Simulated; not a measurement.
# S4Cu2Ti2, PBE: a self-consistent calculation at fixed positions

Program: an electronic-structure code (development build), plane waves with its own PAW datasets. The cell is a known structure type with other elements put in, at an estimated volume. It was generated, and needn't be a real material.

## Input

Lengths are in Å, energies in eV and positions fractional. Keys for the starting density, mixing and convergence are left out.

```yaml
crystal:
  lattice:
    - [1.57977529, 2.73624981, 0.0]
    - [-1.57977529, 2.73624981, 0.0]
    - [0.0, 0.0, 14.75347074]
  atoms:
    - { symbol: S, position: [0.0, 0.0, 0.156] }
    - { symbol: S, position: [0.0, 0.0, 0.656] }
    - { symbol: S, position: [0.0, 0.0, 0.344] }
    - { symbol: S, position: [0.0, 0.0, 0.844] }
    - { symbol: Cu, position: [0.0, 0.0, 0.5], spin: 1, spin_axis: [0.0, 0.0, 1.0] }
    - { symbol: Cu, position: [0.0, 0.0, 0.0], spin: -1, spin_axis: [0.0, 0.0, 1.0] }
    - { symbol: Ti, position: [0.3333, 0.3334, 0.25], spin: 1, spin_axis: [0.0, 0.0, 1.0] }
    - { symbol: Ti, position: [0.6666, 0.6667, 0.75], spin: -1, spin_axis: [0.0, 0.0, 1.0] }
kpoints:
  mp_grid: { grid: [7, 7, 2], shift: [0.0, 0.0, 0.5] }
magnetization:
  noncollinear: true
  spin_orbit: false
scf:
  occupations: { method: fermi_dirac, width: 0.0111 }
hamiltonian:
  pseudopotentials: { kind: paw }
  xc: pbe
basis:
  ecutwfc: 420
```

## Result

- Free energy: -21863.4170 eV per cell, -2732.9271 eV per atom (its zero depends on the PAW datasets)
- Energy extrapolated to zero smearing: -21863.4169 eV per cell
- Valence electrons: 86
- k-points at the start of the run: 28
- Spin: spinor wavefunctions
- Total spin moment of the cell: about (0.0, 0.0, 0.0) μB

Electrons near each atom are the smooth valence density's integral over a sphere (radii in Å: S 1.32, Cu 1.40, Ti 1.40). The spheres may overlap, only waves up to 11 Å⁻¹ are summed, and the values aren't ionic charges. The spin moments are the program's own, under a smooth weight round each atom that overlaps its neighbours', so an atom can show some of a neighbour's spin and they needn't add up to the total.

| Atom | Electrons | Spin moment (x, y, z), μB |
|---|---|---|
| S 1 | 5.68 | 0.00, 0.00, 0.03 |
| S 2 | 5.68 | 0.00, 0.00, -0.03 |
| S 3 | 5.68 | 0.00, 0.00, 0.03 |
| S 4 | 5.68 | 0.00, 0.00, -0.03 |
| Cu 5 | 18.38 | 0.00, 0.00, 0.00 |
| Cu 6 | 18.38 | 0.00, 0.00, 0.00 |
| Ti 7 | 11.82 | 0.00, 0.00, 0.31 |
| Ti 8 | 11.82 | 0.00, 0.00, -0.31 |

Long-wave Fourier components of the smooth valence density, as its integral over the cell times exp(-iG·r), in electrons:

| h k l | d, Å | Re | Im |
|---|---|---|---|
| 0 0 2 | 7.377 | 6.36 | 0.00 |
| 0 0 4 | 3.688 | 38.4 | 0.00 |
| 0 1 0 | 2.736 | 29.9 | 0.00 |
| 1 0 0 | 2.736 | 29.9 | 0.00 |
| 1 1 0 | 2.736 | 29.9 | 0.00 |
| 0 1 1 | 2.690 | -11.6 | 0.00 |
| 0 1 -1 | 2.690 | 11.6 | 0.00 |
| 1 0 1 | 2.690 | -11.6 | 0.00 |
| 1 0 -1 | 2.690 | 11.6 | 0.00 |
| 1 1 1 | 2.690 | 11.6 | 0.00 |
| 1 1 -1 | 2.690 | -11.6 | 0.00 |
| 0 1 2 | 2.565 | 30.3 | 0.00 |
| 0 1 -2 | 2.565 | 30.3 | 0.00 |
| 1 0 2 | 2.565 | 30.3 | 0.00 |

This state isn't known to be the ground state.
